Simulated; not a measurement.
# Fe2O6Bi2, r2SCAN +U: a self-consistent calculation at fixed positions

Program: an electronic-structure code (development build), plane waves with its own PAW datasets. The cell matches entry 1531017 of the Crystallography Open Database, at 1.026 times its volume per atom.

## Input

Lengths are in Å, energies in eV and positions fractional. Keys for the starting density, mixing and convergence are left out.

```yaml
crystal:
  lattice:
    - [4.0133831, 3.98545797, 0.0]
    - [0.05564857, 4.01309064, 3.98536721]
    - [4.0133831, 0.02763267, 3.98536721]
  atoms:
    - { symbol: Fe, position: [0.25, 0.25, 0.25], spin: 4.0 }
    - { symbol: Fe, position: [0.75, 0.75, 0.75], spin: -4.0 }
    - { symbol: O, position: [0.0, 0.5, 0.0], spin: 0.0 }
    - { symbol: O, position: [0.5, 0.0, 0.5], spin: 0.0 }
    - { symbol: O, position: [0.0, 0.0, 0.5], spin: 0.0 }
    - { symbol: O, position: [0.5, 0.5, 0.0], spin: 0.0 }
    - { symbol: O, position: [0.0, 0.5, 0.5], spin: 0.0 }
    - { symbol: O, position: [0.5, 0.0, 0.0], spin: 0.0 }
    - { symbol: Bi, position: [0.0, 0.0, 0.0], spin: 0.0 }
    - { symbol: Bi, position: [0.5, 0.5, 0.5], spin: 0.0 }
kpoints:
  mp_grid: { grid: [4, 4, 4], shift: [0.0, 0.0, 0.0] }
magnetization:
  spin_polarized: true
scf:
  occupations: { method: cold, width: 0.0218 }
hamiltonian:
  pseudopotentials: { kind: paw }
  xc: r2scan
  hubbard:
    projectors: all-electron-ortho-atomic
    sites: [{ species: Fe, l: d, u: 3.31, j: 0.69 }]
basis:
  ecutwfc: 500
```

## Result

- Free energy: -37200.2317 eV per cell, -3720.0232 eV per atom (its zero depends on the PAW datasets)
- Energy extrapolated to zero smearing: -37200.2317 eV per cell
- Valence electrons: 98
- k-points at the start of the run: 13
- Spin: collinear
- Total spin moment of the cell: about 0.0 μB

Electrons near each atom are the smooth valence density's integral over a sphere (radii in Å: Fe 1.40, O 0.95, Bi 1.40). The spheres may overlap, only waves up to 11 Å⁻¹ are summed, and the values aren't ionic charges. The spin moments are the program's own, from other spheres that don't overlap.

| Atom | Electrons | Spin moment, μB |
|---|---|---|
| Fe 1 | 15.94 | 3.93 |
| Fe 2 | 15.94 | -3.93 |
| O 3 | 5.68 | 0.00 |
| O 4 | 5.68 | 0.00 |
| O 5 | 5.68 | 0.00 |
| O 6 | 5.68 | 0.00 |
| O 7 | 5.68 | 0.00 |
| O 8 | 5.68 | 0.00 |
| Bi 9 | 12.27 | 0.00 |
| Bi 10 | 12.27 | 0.00 |

Long-wave Fourier components of the smooth valence density, as the integral over the cell of the density times exp(-iG·r), in electrons:

| h k l | d, Å | Re | Im |
|---|---|---|---|
| 0 1 1 | 3.985 | -16.1 | 0.00 |
| 1 1 0 | 3.985 | -16.1 | 0.00 |
| 1 0 1 | 3.985 | -16.1 | 0.00 |
| 1 1 2 | 2.828 | 27.4 | 0.00 |
| 1 2 1 | 2.828 | 27.4 | 0.00 |
| 2 1 1 | 2.828 | 27.4 | 0.00 |
| 1 -1 0 | 2.808 | 27.3 | 0.00 |
| 0 1 -1 | 2.808 | 27.3 | 0.00 |
| 1 0 -1 | 2.808 | 27.3 | 0.00 |
| 2 2 2 | 2.317 | 14.3 | 0.00 |
| 2 0 0 | 2.296 | 14.1 | 0.00 |
| 0 0 2 | 2.296 | 14.1 | 0.00 |
| 0 2 0 | 2.296 | 14.1 | 0.00 |
| 0 2 2 | 1.993 | 43.6 | 0.00 |

This state isn't known to be the ground state.
